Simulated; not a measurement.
# La4O12Fe4, PBE: a self-consistent calculation at fixed positions

Program: an electronic-structure code (development build), plane waves with its own PAW datasets. The cell is a known structure type with other elements put in, at an estimated volume. It was generated, and needn't be a real material.

## Input

Lengths are in Å, energies in eV and positions fractional. Keys for the starting density, mixing and convergence are left out.

```yaml
crystal:
  lattice:
    - [0.0, 3.190608, 8.89170231]
    - [-2.7631544, -1.59531312, 8.89170231]
    - [2.7631544, -1.59531312, 8.89170231]
  atoms:
    - { symbol: La, position: [0.375, 0.375, 0.375] }
    - { symbol: La, position: [0.875, 0.875, 0.875] }
    - { symbol: La, position: [0.125, 0.125, 0.125] }
    - { symbol: La, position: [0.625, 0.625, 0.625] }
    - { symbol: O, position: [0.125, 0.5683, 0.6817] }
    - { symbol: O, position: [0.625, 0.0683, 0.1817] }
    - { symbol: O, position: [0.1817, 0.625, 0.0683] }
    - { symbol: O, position: [0.6817, 0.125, 0.5683] }
    - { symbol: O, position: [0.0683, 0.1817, 0.625] }
    - { symbol: O, position: [0.5683, 0.6817, 0.125] }
    - { symbol: O, position: [0.375, 0.9317, 0.8183] }
    - { symbol: O, position: [0.875, 0.4317, 0.3183] }
    - { symbol: O, position: [0.3183, 0.875, 0.4317] }
    - { symbol: O, position: [0.8183, 0.375, 0.9317] }
    - { symbol: O, position: [0.4317, 0.3183, 0.875] }
    - { symbol: O, position: [0.9317, 0.8183, 0.375] }
    - { symbol: Fe, position: [0.0, 0.0, 0.0], spin: 4.0 }
    - { symbol: Fe, position: [0.5, 0.5, 0.5], spin: 4.0 }
    - { symbol: Fe, position: [0.25, 0.25, 0.25], spin: 4.0 }
    - { symbol: Fe, position: [0.75, 0.75, 0.75], spin: 4.0 }
kpoints:
  mp_grid: { grid: [4, 4, 4], shift: [0.0, 0.0, 0.0] }
magnetization:
  spin_polarized: true
scf:
  occupations: { method: fermi_dirac }
hamiltonian:
  pseudopotentials: { kind: paw }
  xc: pbe
basis:
  ecutwfc: 420
```

## Result

- Free energy: -49749.4553 eV per cell, -2487.4728 eV per atom (its zero depends on the PAW datasets)
- Energy extrapolated to zero smearing: -49749.2888 eV per cell
- Valence electrons: 180
- k-points at the start of the run: 36 (the crystal's symmetry wasn't imposed)
- Spin: collinear
- Total spin moment of the cell: about 12.0 μB

Electrons near each atom are the smooth valence density's integral over a sphere (radii in Å: La 1.40, O 0.95, Fe 1.40). The spheres may overlap, only waves up to 11 Å⁻¹ are summed, and the values aren't ionic charges. The spin moments are the program's own, from other spheres that don't overlap.

| Atom | Electrons | Spin moment, μB |
|---|---|---|
| La 1 | 8.18 | 0.00 |
| La 2 | 8.18 | 0.00 |
| La 3 | 8.18 | 0.00 |
| La 4 | 8.18 | 0.00 |
| O 5 | 5.69 | 0.09 |
| O 6 | 5.69 | 0.09 |
| O 7 | 5.69 | 0.09 |
| O 8 | 5.69 | 0.09 |
| O 9 | 5.69 | 0.09 |
| O 10 | 5.69 | 0.09 |
| O 11 | 5.69 | 0.09 |
| O 12 | 5.69 | 0.09 |
| O 13 | 5.69 | 0.09 |
| O 14 | 5.69 | 0.09 |
| O 15 | 5.69 | 0.09 |
| O 16 | 5.69 | 0.09 |
| Fe 17 | 16.38 | 3.06 |
| Fe 18 | 16.38 | 3.06 |
| Fe 19 | 16.47 | 1.92 |
| Fe 20 | 16.47 | 1.92 |

Long-wave Fourier components of the smooth valence density, as its integral over the cell times exp(-iG·r), in electrons:

| h k l | d, Å | Re | Im |
|---|---|---|---|
| 1 0 1 | 4.505 | -0.08 | 0.00 |
| 1 1 0 | 4.505 | -0.08 | 0.00 |
| 0 1 1 | 4.505 | -0.08 | 0.00 |
| 2 2 2 | 4.446 | -0.08 | 0.00 |
| 1 1 2 | 3.888 | 45.7 | 0.00 |
| 1 2 1 | 3.888 | 45.7 | 0.00 |
| 2 1 1 | 3.888 | 45.7 | 0.00 |
| 0 1 -1 | 2.763 | 37.8 | 0.00 |
| 1 -1 0 | 2.763 | 37.8 | 0.00 |
| 1 0 -1 | 2.763 | 37.8 | 0.00 |
| 2 3 3 | 2.736 | 41.6 | 0.00 |
| 3 2 3 | 2.736 | 41.6 | 0.00 |
| 3 3 2 | 2.736 | 41.6 | 0.00 |
| 0 0 2 | 2.355 | -0.04 | 0.00 |

This state isn't known to be the ground state.
